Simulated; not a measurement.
# Cu4Nd4Mg2, a composed functional: a self-consistent calculation at fixed positions

Program: an electronic-structure code (development build), plane waves with its own PAW datasets. The cell matches entry 7222592 of the Crystallography Open Database, at 1.024 times its volume per atom.

## Input

Lengths are in Å, energies in eV and positions fractional. Keys for the starting density, mixing and convergence are left out.

```yaml
crystal:
  lattice:
    - [7.84483035, 0.0, 0.0]
    - [0.0, 7.84483035, 0.0]
    - [0.0, 0.0, 3.87090922]
  atoms:
    - { symbol: Cu, position: [0.3783, 0.8783, 0.0] }
    - { symbol: Cu, position: [0.1217, 0.3783, 0.0] }
    - { symbol: Cu, position: [0.6217, 0.1217, 0.0] }
    - { symbol: Cu, position: [0.8783, 0.6217, 0.0] }
    - { symbol: Nd, position: [0.17225, 0.67225, 0.5] }
    - { symbol: Nd, position: [0.32775, 0.17225, 0.5] }
    - { symbol: Nd, position: [0.82775, 0.32775, 0.5] }
    - { symbol: Nd, position: [0.67225, 0.82775, 0.5] }
    - { symbol: Mg, position: [0.0, 0.0, 0.0] }
    - { symbol: Mg, position: [0.5, 0.5, 0.0] }
kpoints:
  mp_grid: { grid: [3, 3, 5], shift: [0.5, 0.5, 0.0] }
magnetization:
  spin_polarized: false
scf:
  occupations: { method: methfessel_paxton, width: 0.0919 }
  lower_state_search: standard
hamiltonian:
  pseudopotentials: { kind: paw }
  xc: { exchange: r2scan, correlation: pbesol }
basis:
  ecutwfc: 500
```

## Result

- Free energy: -59811.7267 eV per cell, -5981.1727 eV per atom (its zero depends on the PAW datasets)
- Energy extrapolated to zero smearing: -59811.7275 eV per cell
- Valence electrons: 152
- k-points at the start of the run: 9
- Spin: not polarised

Electrons near each atom are the smooth valence density's integral over a sphere (radii in Å: Cu 1.40, Nd 1.40, Mg 1.40). The spheres may overlap, only waves up to 11 Å⁻¹ are summed, and the values aren't ionic charges.

| Atom | Electrons |
|---|---|
| Cu 1 | 18.52 |
| Cu 2 | 18.52 |
| Cu 3 | 18.52 |
| Cu 4 | 18.52 |
| Nd 5 | 11.49 |
| Nd 6 | 11.49 |
| Nd 7 | 11.49 |
| Nd 8 | 11.49 |
| Mg 9 | 8.89 |
| Mg 10 | 8.89 |

Long-wave Fourier components of the smooth valence density, as its integral over the cell times exp(-iG·r), in electrons:

| h k l | d, Å | Re | Im |
|---|---|---|---|
| 1 1 0 | 5.547 | -28.3 | 0.00 |
| 1 -1 0 | 5.547 | -28.3 | 0.00 |
| 0 2 0 | 3.922 | -0.72 | 0.00 |
| 2 0 0 | 3.922 | -0.72 | 0.00 |
| 0 0 1 | 3.871 | 46.2 | 0.00 |
| 1 2 0 | 3.508 | 20.4 | 0.00 |
| 1 -2 0 | 3.508 | -20.4 | 0.00 |
| 2 1 0 | 3.508 | -20.4 | 0.00 |
| 2 -1 0 | 3.508 | 20.4 | 0.00 |
| 1 1 1 | 3.174 | -10.5 | 0.00 |
| 1 1 -1 | 3.174 | -10.5 | 0.00 |
| 1 -1 1 | 3.174 | -10.5 | 0.00 |
| 1 -1 -1 | 3.174 | -10.5 | 0.00 |
| 2 2 0 | 2.774 | 21.2 | 0.00 |

This state isn't known to be the ground state.
